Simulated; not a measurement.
# F8H2K4, PBEsol: a self-consistent calculation at fixed positions

Program: an electronic-structure code (development build), plane waves with its own PAW datasets. The cell is a known structure type with other elements put in, at an estimated volume, with no exact symmetry. It was generated, and needn't be a real material.

## Input

Lengths are in Å, energies in eV and positions fractional. Keys for the starting density, mixing and convergence are left out.

```yaml
crystal:
  lattice:
    - [0.00894327, 5.99693753, -0.05749826]
    - [6.13874801, -2.98939325, -0.03368883]
    - [3.35018706, 0.06886556, -6.9994863]
  atoms:
    - { symbol: F, position: [0.29477, 0.64619, 0.619282] }
    - { symbol: F, position: [0.649932, 0.355726, 0.35937] }
    - { symbol: H, position: [0.171655, 0.339447, 0.770157] }
    - { symbol: H, position: [0.822193, 0.620521, 0.216346] }
    - { symbol: F, position: [0.114159, 0.16555, 0.639829] }
    - { symbol: F, position: [0.901814, 0.814741, 0.370253] }
    - { symbol: F, position: [0.407416, 0.30932, 0.901326] }
    - { symbol: F, position: [0.127665, 0.750757, 0.049468] }
    - { symbol: F, position: [0.654851, 0.691257, 0.114157] }
    - { symbol: F, position: [0.889006, 0.239595, 0.977919] }
    - { symbol: K, position: [0.805818, 0.680599, 0.726157] }
    - { symbol: K, position: [0.162121, 0.303147, 0.261316] }
    - { symbol: K, position: [0.544462, 0.020077, 0.783317] }
    - { symbol: K, position: [0.461426, 0.972897, 0.250238] }
kpoints:
  mp_grid: { grid: [4, 3, 3], shift: [0.0, 0.5, 0.0] }
magnetization:
  spin_polarized: false
scf:
  occupations: { method: gaussian, width: 0.068 }
  lower_state_search: "off"
hamiltonian:
  pseudopotentials: { kind: paw }
  xc: pbesol
basis:
  ecutwfc: 420
```

## Result

- Free energy: -12499.1527 eV per cell, -892.7966 eV per atom (its zero depends on the PAW datasets)
- Energy extrapolated to zero smearing: -12499.1013 eV per cell
- Valence electrons: 94
- k-points at the start of the run: 19
- Spin: not polarised

Electrons near each atom are the smooth valence density's integral over a sphere (radii in Å: F 0.96, H 0.66, K 1.40). The spheres may overlap, only waves up to 11 Å⁻¹ are summed, and the values aren't ionic charges.

| Atom | Electrons |
|---|---|
| F 1 | 6.54 |
| F 2 | 6.56 |
| H 3 | 0.29 |
| H 4 | 0.39 |
| F 5 | 6.55 |
| F 6 | 6.54 |
| F 7 | 6.55 |
| F 8 | 6.54 |
| F 9 | 6.55 |
| F 10 | 6.52 |
| K 11 | 7.84 |
| K 12 | 7.81 |
| K 13 | 7.80 |
| K 14 | 7.81 |

Long-wave Fourier components of the smooth valence density, as its integral over the cell times exp(-iG·r), in electrons:

| h k l | d, Å | Re | Im |
|---|---|---|---|
| 0 0 1 | 6.964 | 5.75 | -2.20 |
| 0 1 1 | 5.722 | 1.97 | -1.75 |
| 0 1 0 | 5.514 | 1.47 | 0.35 |
| 1 -1 0 | 5.280 | 5.35 | -3.04 |
| 1 0 0 | 5.256 | -1.77 | 0.61 |
| 1 0 1 | 4.744 | 0.66 | 1.28 |
| 1 -1 -1 | 4.667 | -1.31 | 0.45 |
| 1 -1 1 | 3.861 | -8.93 | 0.55 |
| 1 0 -1 | 3.801 | -6.40 | 2.71 |
| 0 1 2 | 3.795 | 10.6 | 2.70 |
| 0 1 -1 | 3.616 | -2.17 | -2.72 |
| 0 0 2 | 3.482 | -11.8 | -0.70 |
| 1 1 1 | 3.379 | -4.59 | -0.35 |
| 1 -2 -1 | 3.364 | -8.45 | -2.96 |

This state isn't known to be the ground state.
